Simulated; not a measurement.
# Rh3La, LDA with spin-orbit coupling: a self-consistent calculation at fixed positions

Program: an electronic-structure code (development build), plane waves with its own PAW datasets. The cell is a known structure type with other elements put in, at an estimated volume. It was generated, and needn't be a real material.

## Input

Lengths are in Å, energies in eV and positions fractional. Keys for the starting density, mixing and convergence are left out.

```yaml
crystal:
  lattice:
    - [4.154445, 0.0, 0.0]
    - [0.0, 4.154445, 0.0]
    - [0.0, 0.0, 4.154445]
  atoms:
    - { symbol: Rh, position: [0.0, 0.5, 0.5] }
    - { symbol: Rh, position: [0.5, 0.0, 0.5] }
    - { symbol: Rh, position: [0.5, 0.5, 0.0] }
    - { symbol: La, position: [0.0, 0.0, 0.0] }
kpoints:
  mp_grid: { grid: [4, 4, 4], shift: [0.5, 0.5, 0.5] }
magnetization:
  noncollinear: true
  spin_orbit: true
scf:
  occupations: { method: cold, width: 0.2075 }
hamiltonian:
  pseudopotentials: { kind: paw_fr }
  xc: lda
basis:
  ecutwfc: 420
```

## Result

- Free energy: -24923.2038 eV per cell, -6230.8009 eV per atom (its zero depends on the PAW datasets)
- Energy extrapolated to zero smearing: -24923.2062 eV per cell
- Valence electrons: 62
- k-points at the start of the run: 4
- Spin: spinor wavefunctions, with every site's spin moment under 0.01 μB

Electrons near each atom are the smooth valence density's integral over a sphere (radii in Å: Rh 1.40, La 1.40). The spheres may overlap, only waves up to 11 Å⁻¹ are summed, and the values aren't ionic charges.

| Atom | Electrons |
|---|---|
| Rh 1 | 16.19 |
| Rh 2 | 16.19 |
| Rh 3 | 16.19 |
| La 4 | 8.51 |

Long-wave Fourier components of the smooth valence density, as the integral over the cell of the density times exp(-iG·r), in electrons:

| h k l | d, Å | Re | Im |
|---|---|---|---|
| 0 0 1 | 4.154 | -6.91 | 0.00 |
| 0 1 0 | 4.154 | -6.91 | 0.00 |
| 1 0 0 | 4.154 | -6.91 | 0.00 |
| 0 1 1 | 2.938 | -6.62 | 0.00 |
| 0 1 -1 | 2.938 | -6.62 | 0.00 |
| 1 0 1 | 2.938 | -6.62 | 0.00 |
| 1 0 -1 | 2.938 | -6.62 | 0.00 |
| 1 1 0 | 2.938 | -6.62 | 0.00 |
| 1 -1 0 | 2.938 | -6.62 | 0.00 |
| 1 1 1 | 2.399 | 28.1 | 0.00 |
| 1 1 -1 | 2.399 | 28.1 | 0.00 |
| 1 -1 1 | 2.399 | 28.1 | 0.00 |
| 1 -1 -1 | 2.399 | 28.1 | 0.00 |
| 0 0 2 | 2.077 | 22.8 | 0.00 |

This state isn't known to be the ground state.
